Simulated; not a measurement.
# TeIBiCCaF6, r2SCAN: a self-consistent calculation at fixed positions

Program: an electronic-structure code (development build), plane waves with its own PAW datasets. The cell is a stack of two films. It was generated, and needn't be a real material.

## Input

Lengths are in Å, energies in eV and positions fractional. Keys for the starting density, mixing and convergence are left out.

```yaml
crystal:
  lattice:
    - [4.826735, 0.081563, 0.007891]
    - [-2.486859, -4.477629, -0.035059]
    - [0.018762, 0.082101, 11.480521]
  atoms:
    - { symbol: Te, position: [0.284792, 0.674896, 0.399559] }
    - { symbol: I, position: [0.622548, 0.350667, 0.072057] }
    - { symbol: Bi, position: [0.967508, 0.024338, 0.204103] }
    - { symbol: C, position: [0.661022, 0.25171, 0.558865] }
    - { symbol: Ca, position: [0.327311, 0.592919, 0.789752] }
    - { symbol: F, position: [0.094982, 0.843957, 0.850222] }
    - { symbol: F, position: [0.664355, 0.969709, 0.66136] }
    - { symbol: F, position: [0.259978, 0.044159, 0.522954] }
    - { symbol: F, position: [0.572392, 0.369273, 0.730877] }
    - { symbol: F, position: [0.003803, 0.244337, 0.920127] }
    - { symbol: F, position: [0.05158, 0.447635, 0.593118] }
kpoints:
  mp_grid: { grid: [4, 4, 2], shift: [0.0, 0.0, 0.5] }
magnetization:
  spin_polarized: false
scf:
  occupations: { method: cold, width: 0.0382 }
  lower_state_search: "off"
hamiltonian:
  pseudopotentials: { kind: paw }
  xc: r2scan
basis:
  ecutwfc: 500
```

## Result

- Free energy: -33858.3544 eV per cell, -3078.0322 eV per atom (its zero depends on the PAW datasets)
- Energy extrapolated to zero smearing: -33858.3547 eV per cell
- Valence electrons: 104
- k-points at the start of the run: 16
- Spin: not polarised

Electrons near each atom are the smooth valence density's integral over a sphere (radii in Å: Te 1.40, I 1.40, Bi 1.40, C 1.06, Ca 1.40, F 0.96). The spheres may overlap, only waves up to 11 Å⁻¹ are summed, and the values aren't ionic charges.

| Atom | Electrons |
|---|---|
| Te 1 | 13.72 |
| I 2 | 14.91 |
| Bi 3 | 12.50 |
| C 4 | 3.03 |
| Ca 5 | 8.49 |
| F 6 | 6.62 |
| F 7 | 6.61 |
| F 8 | 6.63 |
| F 9 | 6.64 |
| F 10 | 6.61 |
| F 11 | 6.66 |

Long-wave Fourier components of the smooth valence density, as its integral over the cell times exp(-iG·r), in electrons:

| h k l | d, Å | Re | Im |
|---|---|---|---|
| 0 0 1 | 11.480 | -1.78 | 7.51 |
| 0 0 2 | 5.740 | -1.03 | -6.73 |
| 0 1 0 | 4.435 | -2.82 | -8.50 |
| 1 -1 0 | 4.299 | -7.56 | 1.45 |
| 1 0 0 | 4.180 | 2.10 | -8.13 |
| 0 1 -1 | 4.156 | -3.42 | -6.26 |
| 0 1 1 | 4.117 | -1.36 | -20.9 |
| 1 -1 1 | 4.038 | 12.0 | -17.4 |
| 1 -1 -1 | 4.013 | 15.8 | -3.98 |
| 1 0 -1 | 3.933 | 1.82 | 21.1 |
| 1 0 1 | 3.922 | 5.61 | 10.4 |
| 0 0 3 | 3.826 | -8.52 | -7.31 |
| 0 1 -2 | 3.533 | 17.1 | -5.78 |
| 0 1 2 | 3.486 | -26.6 | -13.7 |

This state isn't known to be the ground state.
